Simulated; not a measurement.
# Dy2Cs2Se6Zn2, PBE: a self-consistent calculation at fixed positions

Program: an electronic-structure code (development build), plane waves with its own PAW datasets. The cell is strained, with displaced atoms. It was generated, and needn't be a real material.

## Input

Lengths are in Å, energies in eV and positions fractional. Keys for the starting density, mixing and convergence are left out.

```yaml
crystal:
  lattice:
    - [4.231234, 0.018458, -0.038683]
    - [2.080369, -8.175421, 0.032982]
    - [0.102231, 0.072411, -11.202378]
  atoms:
    - { symbol: Dy, position: [0.064061, 0.996518, 0.023843] }
    - { symbol: Dy, position: [0.933113, 0.01927, 0.487026] }
    - { symbol: Cs, position: [0.748786, 0.515923, 0.724832] }
    - { symbol: Cs, position: [0.299924, 0.491918, 0.262198] }
    - { symbol: Se, position: [0.339682, 0.237549, 0.947474] }
    - { symbol: Se, position: [0.614347, 0.722145, 0.43005] }
    - { symbol: Se, position: [0.659125, 0.731903, 0.076179] }
    - { symbol: Se, position: [0.333514, 0.254262, 0.562619] }
    - { symbol: Se, position: [0.135129, 0.889811, 0.744621] }
    - { symbol: Se, position: [0.94862, 0.092244, 0.266543] }
    - { symbol: Zn, position: [0.46426, 0.048265, 0.740888] }
    - { symbol: Zn, position: [0.571731, 0.937019, 0.256104] }
kpoints:
  mp_grid: { grid: [5, 3, 2], shift: [0.5, 0.5, 0.0] }
magnetization:
  spin_polarized: false
scf:
  occupations: { method: fermi_dirac }
  lower_state_search: "off"
hamiltonian:
  pseudopotentials: { kind: paw }
  xc: pbe
basis:
  ecutwfc: 420
```

## Result

- Free energy: -72011.1266 eV per cell, -6000.9272 eV per atom (its zero depends on the PAW datasets)
- Energy extrapolated to zero smearing: -72010.2943 eV per cell
- Valence electrons: 178
- k-points at the start of the run: 16
- Spin: not polarised

Electrons near each atom are the smooth valence density's integral over a sphere (radii in Å: Dy 1.40, Cs 1.40, Se 1.40, Zn 1.40). The spheres may overlap, only waves up to 11 Å⁻¹ are summed, and the values aren't ionic charges.

| Atom | Electrons |
|---|---|
| Dy 1 | 17.78 |
| Dy 2 | 17.85 |
| Cs 3 | 6.69 |
| Cs 4 | 6.70 |
| Se 5 | 14.94 |
| Se 6 | 14.92 |
| Se 7 | 14.94 |
| Se 8 | 15.00 |
| Se 9 | 15.13 |
| Se 10 | 15.26 |
| Zn 11 | 11.32 |
| Zn 12 | 11.30 |

Long-wave Fourier components of the smooth valence density, as its integral over the cell times exp(-iG·r), in electrons:

| h k l | d, Å | Re | Im |
|---|---|---|---|
| 0 0 1 | 11.200 | -5.22 | -7.18 |
| 0 1 0 | 8.184 | 63.5 | 0.67 |
| 0 1 -1 | 6.648 | -11.1 | 4.94 |
| 0 1 1 | 6.568 | 13.6 | 0.09 |
| 0 0 2 | 5.600 | 10.3 | -3.69 |
| 0 1 -2 | 4.649 | -2.16 | -8.39 |
| 0 1 2 | 4.595 | 0.77 | -7.72 |
| 1 0 0 | 4.104 | -1.28 | -5.83 |
| 0 2 0 | 4.092 | 11.0 | -9.84 |
| 1 1 0 | 4.088 | -3.87 | -11.7 |
| 1 0 1 | 3.880 | 28.0 | -13.8 |
| 0 2 -1 | 3.859 | 11.0 | 7.24 |
| 1 1 1 | 3.858 | -10.5 | -11.7 |
| 1 0 -1 | 3.828 | -25.1 | -6.81 |

This state isn't known to be the ground state.
